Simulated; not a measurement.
# Rb4Se6Si2, r2SCAN: a self-consistent calculation at fixed positions

Program: an electronic-structure code (development build), plane waves with its own PAW datasets. The cell is a known structure type with other elements put in, then strained and with its atoms displaced. It was generated, and needn't be a real material.

## Input

Lengths are in Å, energies in eV and positions fractional. Keys for the starting density, mixing and convergence are left out.

```yaml
crystal:
  lattice:
    - [0.235599, 7.08092, -0.085726]
    - [6.85606, -3.313408, 0.171725]
    - [-1.223609, 3.599048, -7.902393]
  atoms:
    - { symbol: Rb, position: [0.599374, 0.829559, 0.65738] }
    - { symbol: Rb, position: [0.418823, 0.19837, 0.3659] }
    - { symbol: Rb, position: [0.816382, 0.416763, 0.814629] }
    - { symbol: Rb, position: [0.18836, 0.596236, 0.187313] }
    - { symbol: Se, position: [0.111386, 0.836023, 0.612515] }
    - { symbol: Se, position: [0.861777, 0.167546, 0.411629] }
    - { symbol: Se, position: [0.301674, 0.3618, 0.769747] }
    - { symbol: Se, position: [0.737892, 0.671533, 0.218925] }
    - { symbol: Se, position: [0.204564, 0.015309, 0.005085] }
    - { symbol: Se, position: [0.73978, 0.994572, 0.999642] }
    - { symbol: Si, position: [0.106729, 0.029956, 0.849436] }
    - { symbol: Si, position: [0.888893, 0.94144, 0.195831] }
kpoints:
  mp_grid: { grid: [3, 3, 3], shift: [0.0, 0.0, 0.0] }
magnetization:
  spin_polarized: false
scf:
  occupations: { method: fermi_dirac }
  lower_state_search: "off"
hamiltonian:
  pseudopotentials: { kind: paw }
  xc: r2scan
basis:
  ecutwfc: 500
```

## Result

- Free energy: -47267.7629 eV per cell, -3938.9802 eV per atom (its zero depends on the PAW datasets)
- Energy extrapolated to zero smearing: -47267.7629 eV per cell
- Valence electrons: 140
- k-points at the start of the run: 14
- Spin: not polarised

Electrons near each atom are the smooth valence density's integral over a sphere (radii in Å: Rb 1.40, Se 1.40, Si 1.40). The spheres may overlap, only waves up to 11 Å⁻¹ are summed, and the values aren't ionic charges.

| Atom | Electrons |
|---|---|
| Rb 1 | 7.47 |
| Rb 2 | 7.47 |
| Rb 3 | 7.45 |
| Rb 4 | 7.44 |
| Se 5 | 15.25 |
| Se 6 | 15.26 |
| Se 7 | 15.05 |
| Se 8 | 15.45 |
| Se 9 | 15.79 |
| Se 10 | 15.18 |
| Si 11 | 4.75 |
| Si 12 | 4.55 |

Long-wave Fourier components of the smooth valence density, as its integral over the cell times exp(-iG·r), in electrons:

| h k l | d, Å | Re | Im |
|---|---|---|---|
| 0 0 1 | 7.831 | 10.1 | 2.00 |
| 0 1 0 | 6.840 | 26.9 | 1.12 |
| 1 0 0 | 6.116 | 15.9 | 3.72 |
| 1 -1 1 | 5.908 | 14.8 | 1.10 |
| 1 0 1 | 5.844 | 21.7 | -2.49 |
| 0 1 -1 | 5.709 | 1.95 | 4.00 |
| 1 -1 0 | 5.497 | 19.7 | -0.58 |
| 0 1 1 | 4.731 | 14.7 | 1.15 |
| 1 0 -1 | 4.196 | -26.5 | 0.76 |
| 1 -1 2 | 4.196 | -27.4 | 0.09 |
| 1 1 0 | 3.981 | 2.95 | 7.60 |
| 1 0 2 | 3.940 | 0.77 | -1.08 |
| 0 0 2 | 3.916 | -3.33 | -2.53 |
| 1 -1 -1 | 3.775 | 7.25 | -0.76 |

This state isn't known to be the ground state.
